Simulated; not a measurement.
# Mg12Pr, a composed functional: a self-consistent calculation at fixed positions

Program: an electronic-structure code (development build), plane waves with its own PAW datasets. The cell is a slab in vacuum. It was generated, and needn't be a real material.

## Input

Lengths are in Å, energies in eV and positions fractional. Keys for the starting density, mixing and convergence are left out.

```yaml
crystal:
  lattice:
    - [7.815544, 0.0, 0.0]
    - [2.194457, -5.457296, 0.0]
    - [0.0, 0.0, 23.76933562]
  atoms:
    - { symbol: Mg, position: [0.962646, 0.021071, 0.63946773] }
    - { symbol: Mg, position: [0.494458, 0.304102, 0.47687741] }
    - { symbol: Mg, position: [0.994347, 0.500897, 0.6423964] }
    - { symbol: Mg, position: [0.488618, 0.801517, 0.47887745] }
    - { symbol: Mg, position: [0.764951, 0.387447, 0.40980362] }
    - { symbol: Mg, position: [0.200075, 0.181595, 0.41845569] }
    - { symbol: Mg, position: [0.207422, 0.173913, 0.55451764] }
    - { symbol: Mg, position: [0.764071, 0.347838, 0.55487511] }
    - { symbol: Mg, position: [0.367432, 0.564183, 0.5950217] }
    - { symbol: Mg, position: [0.603149, 0.969246, 0.58539274] }
    - { symbol: Mg, position: [0.634198, 0.970558, 0.3576036] }
    - { symbol: Mg, position: [0.358114, 0.615217, 0.36396119] }
    - { symbol: Pr, position: [0.003014, 0.771248, 0.48551964] }
kpoints:
  mp_grid: { grid: [3, 4, 1], shift: [0.5, 0.0, 0.0] }
magnetization:
  spin_polarized: false
scf:
  occupations: { method: fermi_dirac }
  lower_state_search: standard
hamiltonian:
  pseudopotentials: { kind: paw }
  xc: { exchange: r2scan, correlation: pbesol }
efield:
  axis: 3
  dipole_correction: true
  amplitude: -0.272
basis:
  ecutwfc: 500
```

## Result

- Free energy: -30092.5419 eV per cell, -2314.8109 eV per atom (its zero depends on the PAW datasets)
- Energy extrapolated to zero smearing: -30092.2484 eV per cell
- Valence electrons: 133
- k-points at the start of the run: 7
- Spin: not polarised

Electrons near each atom are the smooth valence density's integral over a sphere (radii in Å: Mg 1.40, Pr 1.40). The spheres may overlap, only waves up to 11 Å⁻¹ are summed, and the values aren't ionic charges.

| Atom | Electrons |
|---|---|
| Mg 1 | 8.81 |
| Mg 2 | 8.94 |
| Mg 3 | 8.79 |
| Mg 4 | 8.91 |
| Mg 5 | 8.78 |
| Mg 6 | 8.79 |
| Mg 7 | 8.87 |
| Mg 8 | 8.88 |
| Mg 9 | 8.73 |
| Mg 10 | 8.79 |
| Mg 11 | 8.63 |
| Mg 12 | 8.67 |
| Pr 13 | 10.28 |

Long-wave Fourier components of the smooth valence density, as its integral over the cell times exp(-iG·r), in electrons:

| h k l | d, Å | Re | Im |
|---|---|---|---|
| 0 0 1 | 23.769 | -110 | 3.50 |
| 0 0 2 | 11.885 | 55.7 | -5.23 |
| 0 0 3 | 7.923 | -1.71 | 4.67 |
| 1 0 0 | 7.251 | -7.74 | 0.44 |
| 1 0 1 | 6.936 | 8.06 | 17.0 |
| 1 0 -1 | 6.936 | 9.28 | -16.1 |
| 1 0 2 | 6.190 | -8.99 | -21.1 |
| 1 0 -2 | 6.190 | -11.1 | 16.4 |
| 0 0 4 | 5.942 | -26.0 | -2.50 |
| 0 1 0 | 5.457 | -0.39 | -7.73 |
| 1 1 0 | 5.444 | 2.54 | -0.52 |
| 1 0 3 | 5.349 | 7.81 | 8.03 |
| 1 0 -3 | 5.349 | 10.4 | -1.34 |
| 0 1 1 | 5.319 | 2.87 | 7.32 |

This state isn't known to be the ground state.
